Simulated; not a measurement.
# N4Li10Co2, PBE +U: a self-consistent calculation at fixed positions

Program: an electronic-structure code (development build), plane waves with its own PAW datasets. The cell is a known structure type with other elements put in, at an estimated volume. It was generated, and needn't be a real material.

## Input

Lengths are in Å, energies in eV and positions fractional. Keys for the starting density, mixing and convergence are left out.

```yaml
crystal:
  lattice:
    - [3.80292463, 0.0, 5.27901602]
    - [0.0, 3.80292463, 0.0]
    - [3.80292463, 0.0, -5.27901602]
  atoms:
    - { symbol: "N", position: [0.25, 0.5, 0.25] }
    - { symbol: "N", position: [0.75, 0.5, 0.75] }
    - { symbol: Li, position: [0.375, 0.0, 0.125] }
    - { symbol: Li, position: [0.875, 0.0, 0.625] }
    - { symbol: Li, position: [0.125, 0.5, 0.875] }
    - { symbol: Li, position: [0.625, 0.5, 0.375] }
    - { symbol: Li, position: [0.125, 0.0, 0.375] }
    - { symbol: Li, position: [0.625, 0.0, 0.875] }
    - { symbol: Li, position: [0.375, 0.5, 0.625] }
    - { symbol: Li, position: [0.875, 0.5, 0.125] }
    - { symbol: "N", position: [0.25, 0.0, 0.75] }
    - { symbol: "N", position: [0.75, 0.0, 0.25] }
    - { symbol: Li, position: [0.0, 0.0, 0.0] }
    - { symbol: Li, position: [0.5, 0.0, 0.5] }
    - { symbol: Co, position: [0.0, 0.5, 0.5] }
    - { symbol: Co, position: [0.5, 0.5, 0.0] }
  symmetry: { detect: false, time_reversal: true }
kpoints:
  mp_grid: { grid: [3, 5, 3], shift: [0.0, 0.0, 0.0] }
magnetization:
  spin_polarized: true
scf:
  occupations: { method: fermi_dirac }
  lower_state_search: "off"
hamiltonian:
  pseudopotentials: { kind: paw }
  xc: pbe
  hubbard:
    projectors: all-electron-ortho-atomic
    sites: [{ species: Co, l: d, u_eff: 1.37 }]
basis:
  ecutwfc: 420
```

## Result

- Free energy: -13831.3615 eV per cell, -864.4601 eV per atom (its zero depends on the PAW datasets)
- Energy extrapolated to zero smearing: -13831.3497 eV per cell
- Valence electrons: 84
- k-points at the start of the run: 23
- Spin: collinear
- Total spin moment of the cell: about 0.0 μB

Electrons near each atom are the smooth valence density's integral over a sphere (radii in Å: N 1.02, Li 1.40, Co 1.39). The spheres may overlap, only waves up to 11 Å⁻¹ are summed, and the values aren't ionic charges. The spin moments are the program's own, from other spheres that don't overlap.

| Atom | Electrons | Spin moment, μB |
|---|---|---|
| N 1 | 4.57 | 0.00 |
| N 2 | 4.57 | 0.00 |
| Li 3 | 3.25 | -0.01 |
| Li 4 | 3.25 | 0.01 |
| Li 5 | 3.25 | 0.00 |
| Li 6 | 3.25 | 0.00 |
| Li 7 | 3.25 | 0.01 |
| Li 8 | 3.25 | -0.01 |
| Li 9 | 3.25 | 0.00 |
| Li 10 | 3.25 | 0.00 |
| N 11 | 4.55 | 0.00 |
| N 12 | 4.55 | 0.00 |
| Li 13 | 2.76 | 0.00 |
| Li 14 | 2.76 | 0.00 |
| Co 15 | 16.31 | -1.73 |
| Co 16 | 16.31 | 1.73 |

Long-wave Fourier components of the smooth valence density, as its integral over the cell times exp(-iG·r), in electrons:

| h k l | d, Å | Re | Im |
|---|---|---|---|
| 1 0 -1 | 5.279 | -25.7 | 0.00 |
| 0 1 0 | 3.803 | -23.9 | 0.00 |
| 1 0 1 | 3.803 | -23.8 | 0.00 |
| 0 0 2 | 3.086 | 15.1 | 0.00 |
| 1 1 -1 | 3.086 | 15.1 | 0.00 |
| 1 -1 -1 | 3.086 | 15.1 | 0.00 |
| 2 0 0 | 3.086 | 15.1 | 0.00 |
| 1 1 1 | 2.689 | 25.4 | 0.00 |
| 1 -1 1 | 2.689 | 25.4 | 0.00 |
| 2 0 -2 | 2.639 | 24.9 | 0.00 |
| 0 1 2 | 2.396 | -18.9 | 0.00 |
| 0 1 -2 | 2.396 | -18.9 | 0.00 |
| 2 1 0 | 2.396 | -18.9 | 0.00 |
| 2 -1 0 | 2.396 | -18.9 | 0.00 |

This state isn't known to be the ground state.
